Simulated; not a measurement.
# C3Co9Li3, r2SCAN: a self-consistent calculation at fixed positions

Program: an electronic-structure code (development build), plane waves with its own PAW datasets. The cell is a known structure type with other elements put in, then strained and with its atoms displaced. It was generated, and needn't be a real material.

## Input

Lengths are in Å, energies in eV and positions fractional. Keys for the starting density, mixing and convergence are left out.

```yaml
crystal:
  lattice:
    - [4.360512, 7.539023, -0.007047]
    - [-4.322827, 7.517265, -0.012955]
    - [0.001771, -0.003461, 2.606579]
  atoms:
    - { symbol: C, position: [0.003059, 0.00403, 0.515557] }
    - { symbol: C, position: [0.334079, 0.328271, 0.004953] }
    - { symbol: C, position: [0.668428, 0.663519, 0.983537] }
    - { symbol: Co, position: [0.509288, 0.325646, 0.478978] }
    - { symbol: Co, position: [0.323065, 0.158205, 0.509138] }
    - { symbol: Co, position: [0.162073, 0.510046, 0.505824] }
    - { symbol: Co, position: [0.834953, 0.675559, 0.506349] }
    - { symbol: Co, position: [0.483078, 0.840248, 0.50016] }
    - { symbol: Co, position: [0.68016, 0.483631, 0.51472] }
    - { symbol: Li, position: [0.330278, 0.674995, 0.982898] }
    - { symbol: Li, position: [0.668488, 0.001292, 0.997499] }
    - { symbol: Li, position: [0.992753, 0.338817, 0.021217] }
    - { symbol: Co, position: [0.825426, 0.170179, 0.995306] }
    - { symbol: Co, position: [0.179429, 0.000615, 0.009619] }
    - { symbol: Co, position: [0.994226, 0.82914, 0.001012] }
kpoints:
  mp_grid: { grid: [3, 3, 7], shift: [0.5, 0.0, 0.0] }
magnetization:
  spin_polarized: false
scf:
  occupations: { method: fermi_dirac }
  lower_state_search: "off"
hamiltonian:
  pseudopotentials: { kind: paw }
  xc: r2scan
basis:
  ecutwfc: 500
```

## Result

- Free energy: -47547.7689 eV per cell, -3169.8513 eV per atom (its zero depends on the PAW datasets)
- Energy extrapolated to zero smearing: -47547.4581 eV per cell
- Valence electrons: 174
- k-points at the start of the run: 32
- Spin: not polarised

Electrons near each atom are the smooth valence density's integral over a sphere (radii in Å: C 1.06, Co 1.39, Li 1.40). The spheres may overlap, only waves up to 11 Å⁻¹ are summed, and the values aren't ionic charges.

| Atom | Electrons |
|---|---|
| C 1 | 3.84 |
| C 2 | 3.85 |
| C 3 | 3.86 |
| Co 4 | 16.94 |
| Co 5 | 16.99 |
| Co 6 | 16.90 |
| Co 7 | 16.98 |
| Co 8 | 16.91 |
| Co 9 | 16.97 |
| Li 10 | 2.79 |
| Li 11 | 2.80 |
| Li 12 | 2.80 |
| Co 13 | 16.99 |
| Co 14 | 17.00 |
| Co 15 | 16.89 |

Long-wave Fourier components of the smooth valence density, as its integral over the cell times exp(-iG·r), in electrons:

| h k l | d, Å | Re | Im |
|---|---|---|---|
| 1 0 0 | 7.538 | 1.02 | -0.03 |
| 1 1 0 | 7.528 | -0.17 | -0.98 |
| 0 1 0 | 7.506 | 2.32 | -0.62 |
| 2 1 0 | 4.355 | 17.8 | 37.2 |
| 1 -1 0 | 4.342 | 19.4 | -36.7 |
| 1 2 0 | 4.336 | 20.0 | -36.4 |
| 2 0 0 | 3.769 | -6.07 | 3.08 |
| 2 2 0 | 3.764 | -5.53 | 1.52 |
| 0 2 0 | 3.753 | -1.69 | 0.80 |
| 3 1 0 | 2.851 | 3.80 | 3.81 |
| 3 2 0 | 2.849 | 3.60 | 0.88 |
| 2 -1 0 | 2.845 | 4.41 | 0.94 |
| 2 3 0 | 2.841 | 3.47 | 1.64 |
| 1 -2 0 | 2.840 | 3.58 | -0.58 |

This state isn't known to be the ground state.
